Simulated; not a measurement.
# Ti2O4, r2SCAN +U: a self-consistent calculation at fixed positions

Program: an electronic-structure code (development build), plane waves with its own PAW datasets. The cell is strained, with displaced atoms. It was generated, and needn't be a real material.

## Input

Lengths are in Å, energies in eV and positions fractional. Keys for the starting density, mixing and convergence are left out.

```yaml
crystal:
  lattice:
    - [-1.92343533, 1.86514399, 4.78725209]
    - [1.88493896, -1.96296138, 4.81083079]
    - [1.91574267, 1.95526872, -4.82613219]
  atoms:
    - { symbol: Ti, position: [0.99952154, 0.99231206, 0.99074304], spin: 1.0 }
    - { symbol: Ti, position: [0.75202323, 0.24536245, 0.49419718], spin: 1.0 }
    - { symbol: O, position: [0.17848347, 0.17487852, 0.00011289] }
    - { symbol: O, position: [0.92631195, 0.4283146, 0.49931597] }
    - { symbol: O, position: [0.57208614, 0.07162406, 0.50037659] }
    - { symbol: O, position: [0.82756881, 0.823425, 0.00592914] }
kpoints:
  mp_grid: { grid: [5, 5, 7], shift: [0.0, 0.0, 0.0] }
magnetization:
  spin_polarized: true
scf:
  occupations: { method: methfessel_paxton, width: 0.0143 }
hamiltonian:
  pseudopotentials: { kind: paw }
  xc: r2scan
  hubbard:
    projectors: all-electron-ortho-atomic
    sites: [{ species: Ti, l: d, u_eff: 3.02 }]
basis:
  ecutwfc: 500
```

## Result

- Free energy: -7283.4701 eV per cell, -1213.9117 eV per atom (its zero depends on the PAW datasets)
- Energy extrapolated to zero smearing: -7283.4701 eV per cell
- Valence electrons: 48
- k-points at the start of the run: 88
- Spin: collinear, with every site's spin moment under 0.01 μB

Electrons near each atom are the smooth valence density's integral over a sphere (radii in Å: Ti 1.40, O 0.95). The spheres may overlap, only waves up to 11 Å⁻¹ are summed, and the values aren't ionic charges.

| Atom | Electrons |
|---|---|
| Ti 1 | 12.79 |
| Ti 2 | 12.71 |
| O 3 | 5.95 |
| O 4 | 5.96 |
| O 5 | 5.93 |
| O 6 | 5.95 |

Long-wave Fourier components of the smooth valence density, as its integral over the cell times exp(-iG·r), in electrons:

| h k l | d, Å | Re | Im |
|---|---|---|---|
| 1 1 -1 | 4.798 | 0.11 | 0.11 |
| 0 1 -1 | 3.574 | 12.4 | 12.3 |
| 1 0 -1 | 3.543 | 11.9 | -12.7 |
| 1 0 0 | 3.524 | 12.5 | 12.2 |
| 0 1 0 | 3.524 | 12.6 | -11.8 |
| 1 -1 0 | 2.700 | 0.00 | -0.29 |
| 0 0 1 | 2.689 | -0.01 | -0.03 |
| 1 2 -2 | 2.477 | -1.95 | 1.41 |
| 2 1 -2 | 2.457 | -1.28 | -2.17 |
| 1 2 -1 | 2.438 | -1.79 | -1.55 |
| 2 1 -1 | 2.428 | -2.02 | 1.81 |
| 2 2 -2 | 2.399 | 7.73 | -0.34 |
| 1 1 -2 | 2.366 | 2.20 | -0.84 |
| 0 2 -1 | 2.362 | 2.28 | 0.22 |

This state isn't known to be the ground state.
